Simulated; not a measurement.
# RbIO3, a composed functional: a self-consistent calculation at fixed positions

Program: an electronic-structure code (development build), plane waves with its own PAW datasets. The cell is strained, with displaced atoms. It was generated, and needn't be a real material.

## Input

Lengths are in Å, energies in eV and positions fractional. Keys for the starting density, mixing and convergence are left out.

```yaml
crystal:
  lattice:
    - [4.375051, 0.018939, 0.046218]
    - [0.018939, 4.616043, 0.010909]
    - [0.046218, 0.010909, 4.533243]
  atoms:
    - { symbol: Rb, position: [0.021315, 0.011417, 0.992713] }
    - { symbol: I, position: [0.521469, 0.518843, 0.508447] }
    - { symbol: O, position: [0.552983, 0.519196, 0.014934] }
    - { symbol: O, position: [0.016793, 0.521921, 0.46245] }
    - { symbol: O, position: [0.506122, 0.010632, 0.480409] }
kpoints:
  mp_grid: { grid: [4, 4, 4], shift: [0.5, 0.5, 0.5] }
magnetization:
  spin_polarized: false
scf:
  occupations: { method: fermi_dirac }
  lower_state_search: "off"
hamiltonian:
  pseudopotentials: { kind: paw }
  xc: { exchange: { rpbe: 0.83, pbe: 0.17 }, correlation: pbe }
basis:
  ecutwfc: 420
```

## Result

- Free energy: -12495.2368 eV per cell, -2499.0474 eV per atom (its zero depends on the PAW datasets)
- Energy extrapolated to zero smearing: -12495.2344 eV per cell
- Valence electrons: 44
- k-points at the start of the run: 32
- Spin: not polarised

Electrons near each atom are the smooth valence density's integral over a sphere (radii in Å: Rb 1.40, I 1.40, O 0.95). The spheres may overlap, only waves up to 11 Å⁻¹ are summed, and the values aren't ionic charges.

| Atom | Electrons |
|---|---|
| Rb 1 | 7.48 |
| I 2 | 14.72 |
| O 3 | 5.48 |
| O 4 | 5.53 |
| O 5 | 5.46 |

Long-wave Fourier components of the smooth valence density, as the integral over the cell of the density times exp(-iG·r), in electrons:

| h k l | d, Å | Re | Im |
|---|---|---|---|
| 0 1 0 | 4.616 | -11.8 | 2.10 |
| 0 0 1 | 4.532 | -11.7 | -1.46 |
| 1 0 0 | 4.374 | -11.5 | 2.26 |
| 0 1 1 | 3.241 | 10.2 | -0.71 |
| 0 1 -1 | 3.227 | 9.94 | -1.89 |
| 1 1 0 | 3.188 | 9.40 | -3.92 |
| 1 0 1 | 3.181 | 10.3 | -0.62 |
| 1 -1 0 | 3.162 | 9.93 | -1.69 |
| 1 0 -1 | 3.115 | 10.1 | 0.30 |
| 1 1 1 | 2.631 | 6.53 | 0.06 |
| 1 -1 1 | 2.608 | 6.32 | 1.02 |
| 1 1 -1 | 2.586 | 5.85 | -3.25 |
| 1 -1 -1 | 2.579 | 6.43 | -2.33 |
| 0 2 0 | 2.308 | 20.5 | -4.45 |

This state isn't known to be the ground state.
